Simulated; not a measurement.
# Li4SnMg, r2SCAN: a self-consistent calculation at fixed positions

Program: an electronic-structure code (development build), plane waves with its own PAW datasets. The cell is a known structure type with other elements put in, then strained and with its atoms displaced. It was generated, and needn't be a real material.

## Input

Lengths are in Å, energies in eV and positions fractional. Keys for the starting density, mixing and convergence are left out.

```yaml
crystal:
  lattice:
    - [0.007257, 3.450565, 3.445647]
    - [3.451052, 0.005239, 3.447665]
    - [3.457996, 3.459527, -0.001704]
  atoms:
    - { symbol: Li, position: [0.624118, 0.622353, 0.624351] }
    - { symbol: Li, position: [0.126519, 0.615783, 0.623076] }
    - { symbol: Li, position: [0.608862, 0.632886, 0.11633] }
    - { symbol: Li, position: [0.631724, 0.110176, 0.641988] }
    - { symbol: Sn, position: [0.998468, 0.998656, 0.996198] }
    - { symbol: Mg, position: [0.252984, 0.247933, 0.244479] }
kpoints:
  mp_grid: { grid: [5, 5, 5], shift: [0.5, 0.5, 0.5] }
magnetization:
  spin_polarized: false
scf:
  occupations: { method: fermi_dirac }
  lower_state_search: "off"
hamiltonian:
  pseudopotentials: { kind: paw }
  xc: r2scan
basis:
  ecutwfc: 500
```

## Result

- Free energy: -8785.4702 eV per cell, -1464.2450 eV per atom (its zero depends on the PAW datasets)
- Energy extrapolated to zero smearing: -8785.4388 eV per cell
- Valence electrons: 36
- k-points at the start of the run: 63
- Spin: not polarised

Electrons near each atom are the smooth valence density's integral over a sphere (radii in Å: Li 1.40, Sn 1.40, Mg 1.40). The spheres may overlap, only waves up to 11 Å⁻¹ are summed, and the values aren't ionic charges.

| Atom | Electrons |
|---|---|
| Li 1 | 3.07 |
| Li 2 | 3.06 |
| Li 3 | 3.07 |
| Li 4 | 3.07 |
| Sn 5 | 12.42 |
| Mg 6 | 9.01 |

Long-wave Fourier components of the smooth valence density, as its integral over the cell times exp(-iG·r), in electrons:

| h k l | d, Å | Re | Im |
|---|---|---|---|
| 0 0 1 | 3.991 | 7.43 | -4.34 |
| 1 1 1 | 3.988 | 6.82 | 5.12 |
| 0 1 0 | 3.980 | 7.11 | -4.61 |
| 1 0 0 | 3.977 | 6.64 | -4.83 |
| 1 0 1 | 3.452 | 1.11 | 0.18 |
| 0 1 1 | 3.451 | 1.92 | -0.07 |
| 1 1 0 | 3.447 | 1.66 | 0.20 |
| 1 1 2 | 2.446 | 13.1 | 0.39 |
| 0 1 -1 | 2.441 | 13.1 | -0.30 |
| 1 2 1 | 2.439 | 13.0 | 0.77 |
| 1 0 -1 | 2.439 | 13.1 | -0.37 |
| 2 1 1 | 2.438 | 13.0 | 0.45 |
| 1 -1 0 | 2.436 | 13.0 | 0.36 |
| 1 0 2 | 2.084 | 7.23 | 8.23 |

This state isn't known to be the ground state.
